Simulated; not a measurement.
# W, r2SCAN: a self-consistent calculation at fixed positions

Program: an electronic-structure code (development build), plane waves with its own PAW datasets. The cell matches entry 9006500 of the Crystallography Open Database, at 1.043 times its volume per atom.

## Input

Lengths are in Å, energies in eV and positions fractional. Keys for the starting density, mixing and convergence are left out.

```yaml
crystal:
  lattice:
    - [-1.62147822, 1.62147822, 1.62147822]
    - [1.62147822, -1.62147822, 1.62147822]
    - [1.62147822, 1.62147822, -1.62147822]
  atoms:
    - { symbol: W, position: [0.0, 0.0, 0.0] }
kpoints:
  mp_grid: { grid: [8, 8, 8], shift: [0.5, 0.5, 0.5] }
magnetization:
  spin_polarized: false
scf:
  occupations: { method: methfessel_paxton, width: 0.2906 }
  lower_state_search: "off"
hamiltonian:
  pseudopotentials: { kind: paw }
  xc: r2scan
basis:
  ecutwfc: 500
```

## Result

- Free energy: -10397.2218 eV per cell, -10397.2218 eV per atom (its zero depends on the PAW datasets)
- Energy extrapolated to zero smearing: -10397.2211 eV per cell
- Valence electrons: 14
- k-points at the start of the run: 26
- Spin: not polarised

Electrons near each atom are the smooth valence density's integral over a sphere (radii in Å: W 1.40). The spheres may overlap, only waves up to 11 Å⁻¹ are summed, and the values aren't ionic charges.

| Atom | Electrons |
|---|---|
| W 1 | 12.46 |

Long-wave Fourier components of the smooth valence density, as its integral over the cell times exp(-iG·r), in electrons:

| h k l | d, Å | Re | Im |
|---|---|---|---|
| 0 0 1 | 2.293 | 4.97 | 0.00 |
| 0 1 0 | 2.293 | 4.97 | 0.00 |
| 0 1 -1 | 2.293 | 4.97 | 0.00 |
| 1 0 0 | 2.293 | 4.97 | 0.00 |
| 1 0 -1 | 2.293 | 4.97 | 0.00 |
| 1 -1 0 | 2.293 | 4.97 | 0.00 |
| 1 -1 -1 | 1.621 | 2.30 | 0.00 |
| 1 1 -1 | 1.621 | 2.30 | 0.00 |
| 1 -1 1 | 1.621 | 2.30 | 0.00 |
| 1 0 -2 | 1.324 | 1.15 | 0.00 |
| 1 -2 0 | 1.324 | 1.15 | 0.00 |
| 2 -1 0 | 1.324 | 1.15 | 0.00 |
| 2 -1 -1 | 1.324 | 1.15 | 0.00 |
| 0 1 1 | 1.324 | 1.15 | 0.00 |

This state isn't known to be the ground state.
